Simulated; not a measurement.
# Eu2O2, PBE: a self-consistent calculation at fixed positions

Program: an electronic-structure code (development build), plane waves with its own PAW datasets. The cell is a known structure type with other elements put in, at an estimated volume. It was generated, and needn't be a real material.

## Input

Lengths are in Å, energies in eV and positions fractional. Keys for the starting density, mixing and convergence are left out.

```yaml
crystal:
  lattice:
    - [5.24256115, 2.62128058, 2.62128058]
    - [2.62128058, 5.24256115, 2.62128058]
    - [2.62128058, 2.62128058, 5.24256115]
  atoms:
    - { symbol: Eu, position: [0.0, 0.0, 0.0], spin: 7.0 }
    - { symbol: Eu, position: [0.5, 0.5, 0.5], spin: 7.0 }
    - { symbol: O, position: [0.25, 0.25, 0.25] }
    - { symbol: O, position: [0.75, 0.75, 0.75] }
kpoints:
  mp_grid: { grid: [6, 6, 6], shift: [0.5, 0.5, 0.5] }
magnetization:
  spin_polarized: true
scf:
  occupations: { method: fermi_dirac }
hamiltonian:
  pseudopotentials: { kind: paw }
  xc: pbe
basis:
  ecutwfc: 420
```

## Result

- Free energy: -18673.9095 eV per cell, -4668.4774 eV per atom (its zero depends on the PAW datasets)
- Energy extrapolated to zero smearing: -18673.8612 eV per cell
- Valence electrons: 46
- k-points at the start of the run: 28
- Spin: collinear
- Total spin moment of the cell: about 13.9 μB

Electrons near each atom are the smooth valence density's integral over a sphere (radii in Å: Eu 1.40, O 0.95). The spheres may overlap, only waves up to 11 Å⁻¹ are summed, and the values aren't ionic charges. The spin moments are the program's own, from other spheres that don't overlap.

| Atom | Electrons | Spin moment, μB |
|---|---|---|
| Eu 1 | 14.83 | 6.65 |
| Eu 2 | 14.83 | 6.65 |
| O 3 | 5.58 | -0.08 |
| O 4 | 5.58 | -0.08 |

Long-wave Fourier components of the smooth valence density, as its integral over the cell times exp(-iG·r), in electrons:

| h k l | d, Å | Re | Im |
|---|---|---|---|
| 2 2 2 | 3.027 | 10.5 | 0.00 |
| 0 1 1 | 3.027 | 10.5 | 0.00 |
| 1 0 1 | 3.027 | 10.5 | 0.00 |
| 1 1 0 | 3.027 | 10.5 | 0.00 |
| 1 1 2 | 2.621 | 25.4 | 0.00 |
| 1 2 1 | 2.621 | 25.4 | 0.00 |
| 2 1 1 | 2.621 | 25.4 | 0.00 |
| 2 3 3 | 1.853 | 15.8 | 0.00 |
| 3 2 3 | 1.853 | 15.8 | 0.00 |
| 3 3 2 | 1.853 | 15.8 | 0.00 |
| 1 0 -1 | 1.853 | 15.8 | 0.00 |
| 0 1 -1 | 1.853 | 15.8 | 0.00 |
| 1 -1 0 | 1.853 | 15.8 | 0.00 |
| 3 3 4 | 1.581 | 3.64 | 0.00 |

This state isn't known to be the ground state.
